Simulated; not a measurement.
# TiCrS2, PBE0: a self-consistent calculation at fixed positions

Program: an electronic-structure code (development build), plane waves with its own PAW datasets. The cell is a known structure type with other elements put in, then strained and with its atoms displaced. It was generated, and needn't be a real material.

## Input

Lengths are in Å, energies in eV and positions fractional. Keys for the starting density, mixing and convergence are left out.

```yaml
crystal:
  lattice:
    - [3.33503, -0.026473, 0.016076]
    - [-1.690442, 2.931156, 0.052255]
    - [0.044065, -1.820636, 6.176805]
  atoms:
    - { symbol: Ti, position: [0.161191, 0.312921, 0.440033], spin: 1.0 }
    - { symbol: Cr, position: [0.014296, 0.01993, 0.99318], spin: 3.0 }
    - { symbol: S, position: [0.317279, 0.540267, 0.798822], spin: 0.0 }
    - { symbol: S, position: [0.728478, 0.460415, 0.236225], spin: 0.0 }
kpoints:
  mp_grid: { grid: [4, 4, 2], shift: [0, 0, 0] }
magnetization:
  spin_polarized: true
scf:
  occupations: { method: fermi_dirac }
hamiltonian:
  pseudopotentials: { kind: paw }
  xc: pbe0
basis:
  ecutwfc: 420
```

## Result

The hybrid ran on the mesh above. Its free energy and density were then corrected to a 6×6×3 mesh, by adding the change that a PBE run showed between the two meshes.

- Free energy: -7684.3911 eV per cell, -1921.0978 eV per atom (its zero depends on the PAW datasets)
- Valence electrons: 38
- k-points at the start of the run: 20
- Spin: collinear
- Total spin moment of the cell: about 2.0 μB

Electrons near each atom are the smooth valence density's integral over a sphere (radii in Å: Ti 1.40, Cr 1.40, S 1.32). The spheres may overlap, only waves up to 11 Å⁻¹ are summed, and the values aren't ionic charges. The spin moments are the program's own, from other spheres that don't overlap.

| Atom | Electrons | Spin moment, μB |
|---|---|---|
| Ti 1 | 11.39 | -0.57 |
| Cr 2 | 13.77 | 2.68 |
| S 3 | 5.77 | -0.09 |
| S 4 | 5.85 | -0.02 |

Long-wave Fourier components of the smooth valence density, as its integral over the cell times exp(-iG·r), in electrons:

| h k l | d, Å | Re | Im |
|---|---|---|---|
| 0 0 1 | 6.213 | 4.70 | -3.49 |
| 0 0 2 | 3.106 | 9.89 | 7.17 |
| 1 -1 0 | 2.885 | 13.4 | 6.11 |
| 0 1 -1 | 2.863 | 14.1 | 3.54 |
| 1 0 0 | 2.854 | 11.4 | -6.60 |
| 0 1 0 | 2.816 | 1.74 | -7.56 |
| 1 -1 1 | 2.773 | 2.98 | -4.81 |
| 1 0 -1 | 2.725 | 3.18 | 5.61 |
| 1 -1 -1 | 2.484 | 6.51 | -3.50 |
| 1 0 1 | 2.479 | 6.24 | 2.48 |
| 0 1 -2 | 2.428 | 5.60 | -3.36 |
| 0 1 1 | 2.344 | 6.47 | 5.34 |
| 1 -1 2 | 2.283 | 5.65 | 6.87 |
| 1 0 -2 | 2.246 | 5.95 | -6.67 |

This state isn't known to be the ground state. A hybrid can settle in a wrong state on a partly filled d or f shell, so these values are doubtful.
